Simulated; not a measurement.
# Er7Te2Mo2, PBE: a self-consistent calculation at fixed positions

Program: an electronic-structure code (development build), plane waves with its own PAW datasets. The cell is a known structure type with other elements put in, then strained and with its atoms displaced. It was generated, and needn't be a real material.

## Input

Lengths are in Å, energies in eV and positions fractional. Keys for the starting density, mixing and convergence are left out.

```yaml
crystal:
  lattice:
    - [-0.024343, 3.993184, 0.002349]
    - [7.709305, -2.042372, 4.677804]
    - [7.781126, 1.945035, -4.834163]
  atoms:
    - { symbol: Er, position: [0.378157, 0.815524, 0.171341] }
    - { symbol: Er, position: [0.955477, 0.135278, 0.250005] }
    - { symbol: Er, position: [0.920993, 0.741143, 0.893832] }
    - { symbol: Er, position: [0.544613, 0.727742, 0.570539] }
    - { symbol: Er, position: [0.580579, 0.424185, 0.270836] }
    - { symbol: Er, position: [0.761125, 0.103228, 0.62078] }
    - { symbol: Er, position: [0.747195, 0.373705, 0.881491] }
    - { symbol: Te, position: [0.096504, 0.085796, 0.895785] }
    - { symbol: Te, position: [0.974951, 0.483026, 0.505727] }
    - { symbol: Mo, position: [0.237195, 0.965258, 0.508135] }
    - { symbol: Mo, position: [0.251503, 0.508878, 0.025966] }
kpoints:
  mp_grid: { grid: [5, 3, 3], shift: [0.0, 0.0, 0.0] }
magnetization:
  spin_polarized: false
scf:
  occupations: { method: fermi_dirac }
  lower_state_search: "off"
hamiltonian:
  pseudopotentials: { kind: paw }
  xc: pbe
basis:
  ecutwfc: 420
```

## Result

- Free energy: -108476.8066 eV per cell, -9861.5279 eV per atom (its zero depends on the PAW datasets)
- Energy extrapolated to zero smearing: -108475.0148 eV per cell
- Valence electrons: 214
- k-points at the start of the run: 23
- Spin: not polarised

Electrons near each atom are the smooth valence density's integral over a sphere (radii in Å: Er 1.40, Te 1.40, Mo 1.40). The spheres may overlap, only waves up to 11 Å⁻¹ are summed, and the values aren't ionic charges.

| Atom | Electrons |
|---|---|
| Er 1 | 19.95 |
| Er 2 | 20.09 |
| Er 3 | 20.19 |
| Er 4 | 20.11 |
| Er 5 | 20.12 |
| Er 6 | 20.15 |
| Er 7 | 20.05 |
| Te 8 | 14.23 |
| Te 9 | 14.26 |
| Mo 10 | 12.75 |
| Mo 11 | 12.76 |

Long-wave Fourier components of the smooth valence density, as its integral over the cell times exp(-iG·r), in electrons:

| h k l | d, Å | Re | Im |
|---|---|---|---|
| 0 0 1 | 8.180 | 1.61 | -1.32 |
| 0 1 0 | 8.034 | -0.85 | 2.14 |
| 0 1 1 | 7.744 | -21.6 | 6.38 |
| 0 1 -1 | 4.756 | -7.28 | -5.90 |
| 0 1 2 | 4.576 | 8.83 | 3.84 |
| 0 2 1 | 4.499 | 1.51 | 6.03 |
| 0 0 2 | 4.090 | 8.46 | -0.25 |
| 0 2 0 | 4.017 | 3.03 | -1.19 |
| 1 -1 0 | 3.878 | -7.74 | 8.57 |
| 0 2 2 | 3.872 | -2.17 | 0.65 |
| 1 0 1 | 3.855 | -7.94 | 6.87 |
| 1 0 0 | 3.683 | 9.77 | 22.8 |
| 1 -1 1 | 3.680 | 20.3 | -23.5 |
| 1 -1 -1 | 3.351 | -0.92 | -17.0 |

This state isn't known to be the ground state.
